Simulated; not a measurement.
# Ti6C2, a composed functional: a self-consistent calculation at fixed positions

Program: an electronic-structure code (development build), plane waves with its own PAW datasets. The cell is a known structure type with other elements put in, at an estimated volume. It was generated, and needn't be a real material.

## Input

Lengths are in Å, energies in eV and positions fractional. Keys for the starting density, mixing and convergence are left out.

```yaml
crystal:
  lattice:
    - [5.003282, 0.0, 0.0]
    - [-2.50164049, 4.33297619, 0.0]
    - [-2.50164049, 1.4443254, 4.73258996]
  atoms:
    - { symbol: Ti, position: [0.5833, 0.75, 0.75] }
    - { symbol: Ti, position: [0.25, 0.0833, 0.75] }
    - { symbol: Ti, position: [0.9167, 0.4167, 0.75] }
    - { symbol: Ti, position: [0.4167, 0.25, 0.25] }
    - { symbol: Ti, position: [0.75, 0.9167, 0.25] }
    - { symbol: Ti, position: [0.0833, 0.5833, 0.25] }
    - { symbol: C, position: [0.0, 0.0, 0.0] }
    - { symbol: C, position: [0.5, 0.5, 0.5] }
kpoints:
  mp_grid: { grid: [3, 3, 2], shift: [0, 0, 0] }
magnetization:
  spin_polarized: false
scf:
  occupations: { method: cold, width: 0.0536 }
hamiltonian:
  pseudopotentials: { kind: paw }
  xc: { preset: r2scan0, exx: 0.226 }
basis:
  ecutwfc: 500
```

## Result

The hybrid ran on the mesh above. Its free energy and density were then corrected to a 4×4×4 mesh, by adding the change that an r2SCAN run showed between the two meshes.

- Free energy: -15524.7842 eV per cell, -1940.5980 eV per atom (its zero depends on the PAW datasets)
- Valence electrons: 80
- k-points at the start of the run: 8
- Spin: not polarised

Electrons near each atom are the smooth valence density's integral over a sphere (radii in Å: Ti 1.40, C 1.06). The spheres may overlap, only waves up to 11 Å⁻¹ are summed, and the values aren't ionic charges.

| Atom | Electrons |
|---|---|
| Ti 1 | 11.35 |
| Ti 2 | 11.35 |
| Ti 3 | 11.36 |
| Ti 4 | 11.35 |
| Ti 5 | 11.35 |
| Ti 6 | 11.36 |
| C 7 | 4.24 |
| C 8 | 4.24 |

Long-wave Fourier components of the smooth valence density, as its integral over the cell times exp(-iG·r), in electrons:

| h k l | d, Å | Re | Im |
|---|---|---|---|
| 1 0 -1 | 3.699 | 5.85 | 0.00 |
| 0 1 1 | 3.699 | 5.85 | 0.00 |
| 1 -1 0 | 3.699 | 5.85 | 0.00 |
| 0 1 -1 | 2.746 | 4.40 | 0.00 |
| 1 0 1 | 2.746 | 4.40 | 0.00 |
| 1 -1 -2 | 2.746 | 4.41 | 0.00 |
| 1 -2 -1 | 2.502 | -14.5 | 0.00 |
| 1 1 0 | 2.502 | -14.5 | 0.00 |
| 2 -1 -1 | 2.502 | -14.5 | 0.00 |
| 0 0 2 | 2.366 | -31.1 | 0.00 |
| 1 1 1 | 2.212 | 27.8 | 0.00 |
| 1 1 -1 | 2.212 | -27.8 | 0.00 |
| 1 -2 0 | 2.212 | 27.8 | 0.00 |
| 2 -1 0 | 2.212 | -27.8 | 0.00 |

This state isn't known to be the ground state.
